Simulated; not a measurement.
# TmCd2, r2SCAN: a self-consistent calculation at fixed positions

Program: an electronic-structure code (development build), plane waves with its own PAW datasets. The cell is a known structure type with other elements put in, at an estimated volume. It was generated, and needn't be a real material.

## Input

Lengths are in Å, energies in eV and positions fractional. Keys for the starting density, mixing and convergence are left out.

```yaml
crystal:
  lattice:
    - [0.0, 3.277793, 3.277793]
    - [3.277793, 0.0, 3.277793]
    - [3.277793, 3.277793, 0.0]
  atoms:
    - { symbol: Tm, position: [0.0, 0.0, 0.0] }
    - { symbol: Cd, position: [0.25, 0.25, 0.25] }
    - { symbol: Cd, position: [0.75, 0.75, 0.75] }
kpoints:
  mp_grid: { grid: [5, 5, 5], shift: [0.0, 0.0, 0.0] }
magnetization:
  spin_polarized: false
scf:
  occupations: { method: fermi_dirac, width: 0.0149 }
  lower_state_search: standard
hamiltonian:
  pseudopotentials: { kind: paw }
  xc: r2scan
basis:
  ecutwfc: 500
```

## Result

- Free energy: -29457.1790 eV per cell, -9819.0597 eV per atom (its zero depends on the PAW datasets)
- Energy extrapolated to zero smearing: -29457.1747 eV per cell
- Valence electrons: 63
- k-points at the start of the run: 10
- Spin: not polarised

Electrons near each atom are the smooth valence density's integral over a sphere (radii in Å: Tm 1.40, Cd 1.40). The spheres may overlap, only waves up to 11 Å⁻¹ are summed, and the values aren't ionic charges.

| Atom | Electrons |
|---|---|
| Tm 1 | 21.12 |
| Cd 2 | 18.95 |
| Cd 3 | 18.95 |

Long-wave Fourier components of the smooth valence density, as the integral over the cell of the density times exp(-iG·r), in electrons:

| h k l | d, Å | Re | Im |
|---|---|---|---|
| 0 0 1 | 3.785 | 17.7 | 0.00 |
| 0 1 0 | 3.785 | 17.7 | 0.00 |
| 1 0 0 | 3.785 | 17.7 | 0.00 |
| 1 1 1 | 3.785 | 17.7 | 0.00 |
| 0 1 1 | 3.278 | -11.9 | 0.00 |
| 1 0 1 | 3.278 | -11.9 | 0.00 |
| 1 1 0 | 3.278 | -11.9 | 0.00 |
| 0 1 -1 | 2.318 | 35.0 | 0.00 |
| 1 0 -1 | 2.318 | 35.0 | 0.00 |
| 1 1 2 | 2.318 | 35.0 | 0.00 |
| 1 2 1 | 2.318 | 35.0 | 0.00 |
| 1 -1 0 | 2.318 | 35.0 | 0.00 |
| 2 1 1 | 2.318 | 35.0 | 0.00 |
| 0 1 2 | 1.977 | 11.5 | 0.00 |

This state isn't known to be the ground state. Spin polarisation was switched off, and a magnetic state may lie much lower.
